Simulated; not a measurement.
# Ag2Be4, PBE: a self-consistent calculation at fixed positions

Program: an electronic-structure code (development build), plane waves with its own PAW datasets. The cell is strained, with displaced atoms. It was generated, and needn't be a real material.

## Input

Lengths are in Å, energies in eV and positions fractional. Keys for the starting density, mixing and convergence are left out.

```yaml
crystal:
  lattice:
    - [0.006492, 3.055445, 3.017685]
    - [3.07614, 0.109886, 2.914291]
    - [3.208575, 3.084486, -0.022549]
  atoms:
    - { symbol: Ag, position: [0.113739, 0.965071, 0.953352] }
    - { symbol: Ag, position: [0.271178, 0.295136, 0.261022] }
    - { symbol: Be, position: [0.607295, 0.60978, 0.604921] }
    - { symbol: Be, position: [0.109831, 0.636349, 0.609374] }
    - { symbol: Be, position: [0.648679, 0.667986, 0.060974] }
    - { symbol: Be, position: [0.601468, 0.117101, 0.703691] }
kpoints:
  mp_grid: { grid: [5, 5, 5], shift: [0.0, 0.5, 0.0] }
magnetization:
  spin_polarized: false
scf:
  occupations: { method: fermi_dirac }
  lower_state_search: "off"
hamiltonian:
  pseudopotentials: { kind: paw }
  xc: pbe
basis:
  ecutwfc: 420
```

## Result

- Free energy: -15548.0354 eV per cell, -2591.3392 eV per atom (its zero depends on the PAW datasets)
- Energy extrapolated to zero smearing: -15548.0202 eV per cell
- Valence electrons: 46
- k-points at the start of the run: 63
- Spin: not polarised

Electrons near each atom are the smooth valence density's integral over a sphere (radii in Å: Ag 1.40, Be 1.31). The spheres may overlap, only waves up to 11 Å⁻¹ are summed, and the values aren't ionic charges.

| Atom | Electrons |
|---|---|
| Ag 1 | 18.90 |
| Ag 2 | 18.75 |
| Be 3 | 2.55 |
| Be 4 | 2.57 |
| Be 5 | 2.76 |
| Be 6 | 2.91 |

Long-wave Fourier components of the smooth valence density, as its integral over the cell times exp(-iG·r), in electrons:

| h k l | d, Å | Re | Im |
|---|---|---|---|
| 0 0 1 | 3.577 | 11.7 | -8.22 |
| 1 1 1 | 3.547 | 18.6 | 8.59 |
| 1 0 0 | 3.539 | 7.38 | -21.8 |
| 0 1 0 | 3.380 | 8.51 | -8.77 |
| 0 1 1 | 3.135 | -0.46 | 10.9 |
| 1 0 1 | 3.012 | -1.28 | -2.63 |
| 1 1 0 | 2.974 | -0.76 | -0.79 |
| 1 1 2 | 2.224 | 17.6 | -4.52 |
| 1 0 -1 | 2.204 | 14.4 | -8.29 |
| 2 1 1 | 2.147 | 13.0 | -12.7 |
| 1 -1 0 | 2.123 | 14.2 | -5.84 |
| 1 2 1 | 2.114 | 15.4 | -6.19 |
| 0 1 -1 | 2.087 | 17.5 | -2.48 |
| 0 1 2 | 1.916 | 8.51 | 12.9 |

This state isn't known to be the ground state.
